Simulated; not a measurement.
# YBrCu2O6, PBE +U: a self-consistent calculation at fixed positions

Program: an electronic-structure code (development build), plane waves with its own PAW datasets. The cell is a crystal's, with a point defect. It was generated, and needn't be a real material.

## Input

Lengths are in Å, energies in eV and positions fractional. Keys for the starting density, mixing and convergence are left out.

```yaml
crystal:
  lattice:
    - [1.751444, 3.139115, -0.024407]
    - [-3.621451, 0.068447, -0.013081]
    - [0.040913, -0.111764, 11.8688]
  atoms:
    - { symbol: "Y", position: [0.98953, 0.961935, 0.007002] }
    - { symbol: Br, position: [0.959694, 0.99254, 0.481822] }
    - { symbol: Cu, position: [0.654016, 0.260349, 0.240885] }
    - { symbol: Cu, position: [0.351265, 0.623699, 0.756269] }
    - { symbol: O, position: [0.94993, 0.946857, 0.251666] }
    - { symbol: O, position: [0.091839, 0.045494, 0.743418] }
    - { symbol: O, position: [0.592478, 0.283811, 0.07911] }
    - { symbol: O, position: [0.343255, 0.693521, 0.574753] }
    - { symbol: O, position: [0.656859, 0.303442, 0.412425] }
    - { symbol: O, position: [0.317058, 0.692929, 0.896435] }
kpoints:
  mp_grid: { grid: [6, 6, 2], shift: [0.5, 0.5, 0.0] }
magnetization:
  spin_polarized: true
scf:
  occupations: { method: gaussian, width: 0.1143 }
hamiltonian:
  pseudopotentials: { kind: paw }
  xc: pbe
  hubbard:
    projectors: atomic
    sites: [{ species: Cu, l: d, u: 5.56, j: 0.96 }]
basis:
  ecutwfc: 420
```

## Result

- Free energy: -23276.4851 eV per cell, -2327.6485 eV per atom (its zero depends on the PAW datasets)
- Energy extrapolated to zero smearing: -23276.4704 eV per cell
- Valence electrons: 92
- k-points at the start of the run: 36
- Spin: collinear
- Total spin moment of the cell: about 1.6 μB

Electrons near each atom are the smooth valence density's integral over a sphere (radii in Å: Y 1.40, Br 1.40, Cu 1.40, O 0.95). The spheres may overlap, only waves up to 11 Å⁻¹ are summed, and the values aren't ionic charges. The spin moments are the program's own, from other spheres that don't overlap.

| Atom | Electrons | Spin moment, μB |
|---|---|---|
| Y 1 | 8.95 | 0.00 |
| Br 2 | 5.77 | 0.06 |
| Cu 3 | 18.86 | 0.54 |
| Cu 4 | 19.34 | -0.01 |
| O 5 | 5.48 | 0.46 |
| O 6 | 5.44 | 0.14 |
| O 7 | 5.74 | 0.09 |
| O 8 | 5.35 | 0.13 |
| O 9 | 5.44 | 0.07 |
| O 10 | 5.72 | 0.02 |

Long-wave Fourier components of the smooth valence density, as its integral over the cell times exp(-iG·r), in electrons:

| h k l | d, Å | Re | Im |
|---|---|---|---|
| 0 0 1 | 11.867 | 4.91 | -0.83 |
| 0 0 2 | 5.934 | -21.8 | 0.64 |
| 0 0 3 | 3.956 | -2.61 | -2.55 |
| 0 1 0 | 3.196 | 0.00 | -3.03 |
| 1 0 0 | 3.171 | -11.4 | -1.34 |
| 0 1 -1 | 3.098 | 33.1 | 10.5 |
| 1 -1 0 | 3.094 | -6.81 | 2.53 |
| 1 0 -1 | 3.078 | -33.9 | -0.33 |
| 0 1 1 | 3.074 | -28.4 | -10.3 |
| 1 0 1 | 3.049 | 35.9 | -1.49 |
| 1 -1 -1 | 2.997 | 31.5 | -10.3 |
| 1 -1 1 | 2.991 | -27.1 | 4.94 |
| 0 0 4 | 2.967 | 34.8 | -0.71 |
| 0 1 -2 | 2.832 | 10.7 | 6.07 |

This state isn't known to be the ground state.
